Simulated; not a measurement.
# Mn2P2Li2, revPBE: a self-consistent calculation at fixed positions

Program: an electronic-structure code (development build), plane waves with its own PAW datasets. The cell is strained, with displaced atoms. It was generated, and needn't be a real material.

## Input

Lengths are in Å, energies in eV and positions fractional. Keys for the starting density, mixing and convergence are left out.

```yaml
crystal:
  lattice:
    - [4.213711, -0.095081, -0.068485]
    - [-0.095081, 4.178812, 0.039817]
    - [-0.098709, 0.057389, 6.010562]
  atoms:
    - { symbol: Mn, position: [0.005959, 0.020029, 0.998836] }
    - { symbol: Mn, position: [0.501493, 0.482679, 0.995723] }
    - { symbol: P, position: [0.023848, 0.499884, 0.745268] }
    - { symbol: P, position: [0.5164, 0.012503, 0.246786] }
    - { symbol: Li, position: [0.02932, 0.015319, 0.51067] }
    - { symbol: Li, position: [0.534608, 0.471751, 0.510256] }
kpoints:
  mp_grid: { grid: [4, 4, 3], shift: [0.0, 0.5, 0.5] }
magnetization:
  spin_polarized: false
scf:
  occupations: { method: fermi_dirac }
  lower_state_search: "off"
hamiltonian:
  pseudopotentials: { kind: paw }
  xc: revpbe
basis:
  ecutwfc: 420
```

## Result

- Free energy: -9731.0827 eV per cell, -1621.8471 eV per atom (its zero depends on the PAW datasets)
- Energy extrapolated to zero smearing: -9730.9417 eV per cell
- Valence electrons: 46
- k-points at the start of the run: 24
- Spin: not polarised

Electrons near each atom are the smooth valence density's integral over a sphere (radii in Å: Mn 1.40, P 1.39, Li 1.40). The spheres may overlap, only waves up to 11 Å⁻¹ are summed, and the values aren't ionic charges.

| Atom | Electrons |
|---|---|
| Mn 1 | 14.18 |
| Mn 2 | 14.21 |
| P 3 | 4.51 |
| P 4 | 4.47 |
| Li 5 | 2.76 |
| Li 6 | 2.77 |

Long-wave Fourier components of the smooth valence density, as its integral over the cell times exp(-iG·r), in electrons:

| h k l | d, Å | Re | Im |
|---|---|---|---|
| 0 0 1 | 6.007 | 22.0 | 0.80 |
| 1 0 0 | 4.209 | 0.00 | -0.42 |
| 0 1 0 | 4.175 | -0.02 | -3.74 |
| 1 0 -1 | 3.500 | -0.74 | -4.88 |
| 0 1 1 | 3.458 | -0.02 | -6.96 |
| 0 1 -1 | 3.400 | 0.18 | 2.60 |
| 1 0 1 | 3.396 | 0.42 | 3.86 |
| 1 -1 0 | 3.033 | 20.7 | -0.87 |
| 0 0 2 | 3.004 | 20.7 | 0.04 |
| 1 1 0 | 2.900 | 20.4 | -0.65 |
| 1 -1 -1 | 2.748 | 16.3 | -0.04 |
| 1 -1 1 | 2.669 | 15.7 | 1.11 |
| 1 1 -1 | 2.621 | 15.3 | -0.59 |
| 1 1 1 | 2.602 | 15.4 | 0.49 |

This state isn't known to be the ground state.
